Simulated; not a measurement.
# S4Ag4Cu4, r2SCAN: a self-consistent calculation at fixed positions

Program: an electronic-structure code (development build), plane waves with its own PAW datasets. The cell matches entry 8103391 of the Crystallography Open Database, at 0.992 times its volume per atom.

## Input

Lengths are in Å, energies in eV and positions fractional. Keys for the starting density, mixing and convergence are left out.

```yaml
crystal:
  lattice:
    - [2.02461974, 3.32117425, -7.9688235]
    - [2.02461974, -3.32117425, 0.0]
    - [2.02461974, 3.32117425, 7.9688235]
  atoms:
    - { symbol: S, position: [0.275, 0.2, 0.525] }
    - { symbol: S, position: [0.775, 0.2, 0.025] }
    - { symbol: S, position: [0.225, 0.8, 0.975] }
    - { symbol: S, position: [0.725, 0.8, 0.475] }
    - { symbol: Ag, position: [0.0, 0.0, 0.0] }
    - { symbol: Ag, position: [0.5, 0.0, 0.5] }
    - { symbol: Ag, position: [0.25, 0.0, 0.75] }
    - { symbol: Ag, position: [0.75, 0.0, 0.25] }
    - { symbol: Cu, position: [0.105, 0.54, 0.355] }
    - { symbol: Cu, position: [0.605, 0.54, 0.855] }
    - { symbol: Cu, position: [0.395, 0.46, 0.145] }
    - { symbol: Cu, position: [0.895, 0.46, 0.645] }
kpoints:
  mp_grid: { grid: [3, 5, 3], shift: [0.0, 0.0, 0.0] }
magnetization:
  spin_polarized: true
scf:
  occupations: { method: methfessel_paxton, width: 0.1245 }
hamiltonian:
  pseudopotentials: { kind: paw }
  xc: r2scan
basis:
  ecutwfc: 500
```

## Result

- Free energy: -60565.9843 eV per cell, -5047.1654 eV per atom (its zero depends on the PAW datasets)
- Energy extrapolated to zero smearing: -60565.9843 eV per cell
- Valence electrons: 176
- k-points at the start of the run: 16
- Spin: collinear, with every site's spin moment under 0.01 μB

Electrons near each atom are the smooth valence density's integral over a sphere (radii in Å: S 1.32, Ag 1.40, Cu 1.40). The spheres may overlap, only waves up to 11 Å⁻¹ are summed, and the values aren't ionic charges.

| Atom | Electrons |
|---|---|
| S 1 | 5.59 |
| S 2 | 5.59 |
| S 3 | 5.59 |
| S 4 | 5.59 |
| Ag 5 | 18.09 |
| Ag 6 | 18.09 |
| Ag 7 | 18.09 |
| Ag 8 | 18.09 |
| Cu 9 | 18.73 |
| Cu 10 | 18.73 |
| Cu 11 | 18.73 |
| Cu 12 | 18.73 |

Long-wave Fourier components of the smooth valence density, as its integral over the cell times exp(-iG·r), in electrons:

| h k l | d, Å | Re | Im |
|---|---|---|---|
| 2 0 -2 | 3.984 | -20.3 | 0.00 |
| 0 1 0 | 3.458 | -0.47 | 0.00 |
| 1 0 1 | 3.458 | -0.47 | 0.00 |
| 1 -1 1 | 3.321 | 97.5 | 0.00 |
| 1 1 -1 | 3.172 | -3.99 | 0.00 |
| 0 0 2 | 3.172 | -3.99 | 0.00 |
| 1 -1 -1 | 3.172 | 3.99 | 0.00 |
| 2 0 0 | 3.172 | 3.99 | 0.00 |
| 0 1 -2 | 3.066 | 34.7 | 0.00 |
| 2 -1 0 | 3.066 | -34.7 | 0.00 |
| 1 0 -3 | 2.611 | 95.6 | 0.00 |
| 2 1 -2 | 2.611 | 95.6 | 0.00 |
| 2 -1 -2 | 2.611 | 95.6 | 0.00 |
| 3 0 -1 | 2.611 | 95.6 | 0.00 |

This state isn't known to be the ground state.
